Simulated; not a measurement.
# B2Y, a composed functional: a self-consistent calculation at fixed positions

Program: an electronic-structure code (development build), plane waves with its own PAW datasets. The cell is a known structure type with other elements put in, at an estimated volume. It was generated, and needn't be a real material.

## Input

Lengths are in Å, energies in eV and positions fractional. Keys for the starting density, mixing and convergence are left out.

```yaml
crystal:
  lattice:
    - [3.347031, 0.0, 0.0]
    - [-1.673516, 2.898615, 0.0]
    - [0.0, 0.0, 3.94865]
  atoms:
    - { symbol: B, position: [0.3333, 0.6667, 0.5] }
    - { symbol: B, position: [0.6666, 0.3333, 0.5] }
    - { symbol: "Y", position: [0.0, 0.0, 0.0] }
kpoints:
  mp_grid: { grid: [4, 4, 3], shift: [0, 0, 0] }
magnetization:
  spin_polarized: false
scf:
  occupations: { method: fermi_dirac }
hamiltonian:
  pseudopotentials: { kind: paw }
  xc:
    exchange: pbe
    correlation: pbe
    exx: { coeff: 0.271, omega: 0.12 }
basis:
  ecutwfc: 420
```

## Result

The hybrid ran on the mesh above. Its free energy and density were then corrected to a 6×6×5 mesh, by adding the change that a PBE run showed between the two meshes.

- Free energy: -4165.1984 eV per cell, -1388.3995 eV per atom (its zero depends on the PAW datasets)
- Valence electrons: 17
- k-points at the start of the run: 14
- Spin: not polarised

Electrons near each atom are the smooth valence density's integral over a sphere (radii in Å: B 1.15, Y 1.40). The spheres may overlap, only waves up to 11 Å⁻¹ are summed, and the values aren't ionic charges.

| Atom | Electrons |
|---|---|
| B 1 | 2.87 |
| B 2 | 2.87 |
| Y 3 | 9.01 |

Long-wave Fourier components of the smooth valence density, as its integral over the cell times exp(-iG·r), in electrons:

| h k l | d, Å | Re | Im |
|---|---|---|---|
| 0 0 1 | 3.949 | 2.97 | 0.00 |
| 0 1 0 | 2.899 | 3.69 | 0.00 |
| 1 0 0 | 2.899 | 3.69 | 0.00 |
| 1 -1 0 | 2.899 | 3.69 | 0.00 |
| 0 1 1 | 2.337 | 4.57 | 0.00 |
| 0 1 -1 | 2.337 | 4.57 | 0.00 |
| 1 0 1 | 2.337 | 4.57 | 0.00 |
| 1 0 -1 | 2.337 | 4.57 | 0.00 |
| 1 -1 1 | 2.337 | 4.57 | 0.00 |
| 1 -1 -1 | 2.337 | 4.57 | 0.00 |
| 0 0 2 | 1.974 | 3.51 | 0.00 |
| 1 1 0 | 1.673 | 2.02 | 0.00 |
| 1 -2 0 | 1.673 | 2.02 | 0.00 |
| 2 -1 0 | 1.673 | 2.02 | 0.00 |

This state isn't known to be the ground state.
